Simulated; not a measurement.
# Cl6Br2SbI3, a composed functional: a self-consistent calculation at fixed positions

Program: an electronic-structure code (development build), plane waves with its own PAW datasets. The cell is strained, with displaced atoms. It was generated, and needn't be a real material.

## Input

Lengths are in Å, energies in eV and positions fractional. Keys for the starting density, mixing and convergence are left out.

```yaml
crystal:
  lattice:
    - [6.943927, -0.005159, 6.7e-05]
    - [1.078752, 6.942667, -0.011422]
    - [0.9211, 0.11246, 7.423316]
  atoms:
    - { symbol: Cl, position: [0.720009, 0.68689, 0.444116] }
    - { symbol: Cl, position: [0.281196, 0.313758, 0.552378] }
    - { symbol: Cl, position: [0.84126, 0.226832, 0.493923] }
    - { symbol: Cl, position: [0.156138, 0.771781, 0.502701] }
    - { symbol: Br, position: [0.493982, 0.24024, 0.908819] }
    - { symbol: Br, position: [0.51796, 0.753928, 0.090802] }
    - { symbol: Sb, position: [0.008402, 0.503705, 0.502192] }
    - { symbol: I, position: [0.656023, 0.233911, 0.156519] }
    - { symbol: I, position: [0.338277, 0.769843, 0.82619] }
    - { symbol: I, position: [0.985721, 0.99461, 0.00421] }
    - { symbol: Cl, position: [0.104623, 0.48246, 0.206972] }
    - { symbol: Cl, position: [0.902214, 0.525444, 0.79818] }
kpoints:
  mp_grid: { grid: [3, 3, 3], shift: [0.5, 0.5, 0.5] }
magnetization:
  spin_polarized: false
scf:
  occupations: { method: fermi_dirac, width: 0.0227 }
  lower_state_search: "off"
hamiltonian:
  pseudopotentials: { kind: paw }
  xc:
    exchange: { pbe: { weight: 1.0, kappa: 0.716, mu: 0.1648 } }
    correlation: { pbe: { weight: 1.0, beta: 0.068 } }
basis:
  ecutwfc: 420
```

## Result

- Free energy: -40723.1407 eV per cell, -3393.5951 eV per atom (its zero depends on the PAW datasets)
- Energy extrapolated to zero smearing: -40723.1407 eV per cell
- Valence electrons: 122
- k-points at the start of the run: 14
- Spin: not polarised

Electrons near each atom are the smooth valence density's integral over a sphere (radii in Å: Cl 1.28, Br 1.40, Sb 1.40, I 1.40). The spheres may overlap, only waves up to 11 Å⁻¹ are summed, and the values aren't ionic charges.

| Atom | Electrons |
|---|---|
| Cl 1 | 6.27 |
| Cl 2 | 6.32 |
| Cl 3 | 6.22 |
| Cl 4 | 6.28 |
| Br 5 | 6.21 |
| Br 6 | 6.05 |
| Sb 7 | 13.72 |
| I 8 | 15.14 |
| I 9 | 15.01 |
| I 10 | 15.03 |
| Cl 11 | 6.31 |
| Cl 12 | 6.29 |

Long-wave Fourier components of the smooth valence density, as its integral over the cell times exp(-iG·r), in electrons:

| h k l | d, Å | Re | Im |
|---|---|---|---|
| 0 0 1 | 7.423 | 6.94 | 0.31 |
| 0 1 0 | 6.943 | -9.32 | 1.12 |
| 1 0 0 | 6.813 | 14.5 | 0.70 |
| 1 0 1 | 5.348 | 1.94 | 2.90 |
| 1 1 0 | 5.275 | 13.2 | 3.36 |
| 0 1 1 | 5.106 | 10.8 | -0.89 |
| 0 1 -1 | 5.037 | 43.1 | -0.95 |
| 1 0 -1 | 4.745 | -32.3 | 3.24 |
| 1 -1 0 | 4.535 | -26.1 | 0.36 |
| 1 1 1 | 4.525 | 41.6 | 1.54 |
| 1 1 -1 | 4.105 | 16.9 | 1.29 |
| 1 -1 1 | 3.998 | 9.31 | -2.13 |
| 1 -1 -1 | 3.753 | 7.47 | 0.96 |
| 0 0 2 | 3.712 | 22.0 | -1.52 |

This state isn't known to be the ground state.
